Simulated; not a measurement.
# Se4Cu2Al2, PBE: a self-consistent calculation at fixed positions

Program: an electronic-structure code (development build), plane waves with its own PAW datasets. The cell is strained, with displaced atoms. It was generated, and needn't be a real material.

## Input

Lengths are in Å, energies in eV and positions fractional. Keys for the starting density, mixing and convergence are left out.

```yaml
crystal:
  lattice:
    - [-0.113331, 5.603858, -0.115331]
    - [5.664558, -0.113331, 0.203739]
    - [2.577533, 2.857391, -5.521659]
  atoms:
    - { symbol: Se, position: [0.380566, 0.378715, 0.747869] }
    - { symbol: Se, position: [0.603321, 0.126616, 0.254572] }
    - { symbol: Se, position: [0.871194, 0.859356, 0.748736] }
    - { symbol: Se, position: [0.136772, 0.622824, 0.251564] }
    - { symbol: Cu, position: [0.002151, 0.992496, 0.995101] }
    - { symbol: Cu, position: [0.757257, 0.248431, 0.491912] }
    - { symbol: Al, position: [0.495064, 0.497492, 0.99776] }
    - { symbol: Al, position: [0.24907, 0.744916, 0.504441] }
kpoints:
  mp_grid: { grid: [4, 4, 3], shift: [0.5, 0.0, 0.0] }
magnetization:
  spin_polarized: false
scf:
  occupations: { method: methfessel_paxton, width: 0.2229 }
  lower_state_search: "off"
hamiltonian:
  pseudopotentials: { kind: paw }
  xc: pbe
basis:
  ecutwfc: 420
```

## Result

- Free energy: -36206.2921 eV per cell, -4525.7865 eV per atom (its zero depends on the PAW datasets)
- Energy extrapolated to zero smearing: -36206.2921 eV per cell
- Valence electrons: 108
- k-points at the start of the run: 24
- Spin: not polarised

Electrons near each atom are the smooth valence density's integral over a sphere (radii in Å: Se 1.40, Cu 1.40, Al 1.40). The spheres may overlap, only waves up to 11 Å⁻¹ are summed, and the values aren't ionic charges.

| Atom | Electrons |
|---|---|
| Se 1 | 15.21 |
| Se 2 | 15.19 |
| Se 3 | 15.24 |
| Se 4 | 15.26 |
| Cu 5 | 18.47 |
| Cu 6 | 18.54 |
| Al 7 | 2.32 |
| Al 8 | 2.29 |

Long-wave Fourier components of the smooth valence density, as the integral over the cell of the density times exp(-iG·r), in electrons:

| h k l | d, Å | Re | Im |
|---|---|---|---|
| 0 0 1 | 5.552 | -0.82 | -0.28 |
| 0 1 0 | 5.186 | 14.2 | -13.9 |
| 1 0 1 | 5.078 | 13.3 | -14.0 |
| 1 0 0 | 4.922 | 13.8 | 13.7 |
| 0 1 1 | 4.899 | 12.9 | 16.0 |
| 1 -1 0 | 4.054 | 0.15 | -1.89 |
| 1 1 1 | 3.903 | 0.00 | 0.13 |
| 1 -1 1 | 3.404 | 32.7 | 46.4 |
| 1 1 0 | 3.226 | 29.8 | 45.4 |
| 0 1 -1 | 3.201 | 16.1 | 15.7 |
| 1 1 2 | 3.161 | 31.9 | -42.4 |
| 1 -1 -1 | 3.159 | 30.6 | -47.7 |
| 1 0 2 | 3.144 | 15.3 | 16.0 |
| 1 0 -1 | 3.034 | 15.2 | -16.0 |

This state isn't known to be the ground state.
